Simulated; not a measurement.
# Bi2Se2Te, a composed functional: a self-consistent calculation at fixed positions

Program: an electronic-structure code (development build), plane waves with its own PAW datasets. The cell is strained, with displaced atoms. It was generated, and needn't be a real material.

## Input

Lengths are in Å, energies in eV and positions fractional. Keys for the starting density, mixing and convergence are left out.

```yaml
crystal:
  lattice:
    - [4.128309, 0.014117, 0.005794]
    - [-2.051928, 3.626355, -0.025158]
    - [-2.046626, 1.144396, 9.625427]
  atoms:
    - { symbol: Bi, position: [0.398919, 0.540174, 0.194989] }
    - { symbol: Bi, position: [0.624193, 0.45163, 0.81074] }
    - { symbol: Se, position: [0.202544, 0.752121, 0.633613] }
    - { symbol: Se, position: [0.818876, 0.257129, 0.351979] }
    - { symbol: Te, position: [0.033289, 0.031994, 0.028608] }
kpoints:
  mp_grid: { grid: [4, 4, 1], shift: [0, 0, 0] }
magnetization:
  spin_polarized: false
scf:
  occupations: { method: fermi_dirac }
hamiltonian:
  pseudopotentials: { kind: paw }
  xc:
    exchange: pbe
    correlation: pbe
    exx: [{ coeff: 0.291, omega: 0.929 }, { coeff: 0.09 }]
basis:
  ecutwfc: 420
```

## Result

The hybrid ran on the mesh above. Its free energy and density were then corrected to a 5×5×2 mesh, by adding the change that a PBE run showed between the two meshes.

- Free energy: -42724.0342 eV per cell, -8544.8068 eV per atom (its zero depends on the PAW datasets)
- Valence electrons: 78
- k-points at the start of the run: 10
- Spin: not polarised

Electrons near each atom are the smooth valence density's integral over a sphere (radii in Å: Bi 1.40, Se 1.40, Te 1.40). The spheres may overlap, only waves up to 11 Å⁻¹ are summed, and the values aren't ionic charges.

| Atom | Electrons |
|---|---|
| Bi 1 | 12.92 |
| Bi 2 | 12.66 |
| Se 3 | 14.86 |
| Se 4 | 15.00 |
| Te 5 | 14.33 |

Long-wave Fourier components of the smooth valence density, as its integral over the cell times exp(-iG·r), in electrons:

| h k l | d, Å | Re | Im |
|---|---|---|---|
| 0 0 1 | 9.635 | 5.21 | -3.76 |
| 0 0 2 | 4.818 | -10.2 | -4.34 |
| 0 1 0 | 3.610 | -7.61 | -2.63 |
| 1 0 0 | 3.571 | 5.11 | -1.77 |
| 1 -1 -1 | 3.548 | 7.74 | 2.00 |
| 0 1 1 | 3.513 | -9.81 | -4.26 |
| 1 0 -1 | 3.496 | -5.81 | 1.85 |
| 1 -1 0 | 3.481 | -1.94 | -0.16 |
| 0 1 -1 | 3.262 | 17.7 | -2.00 |
| 1 0 1 | 3.218 | 5.84 | -2.72 |
| 0 0 3 | 3.212 | 13.5 | -1.59 |
| 1 -1 -2 | 3.196 | 4.92 | 2.92 |
| 1 0 -2 | 3.061 | 43.9 | -2.10 |
| 0 1 2 | 3.059 | 44.1 | -3.97 |

This state isn't known to be the ground state.
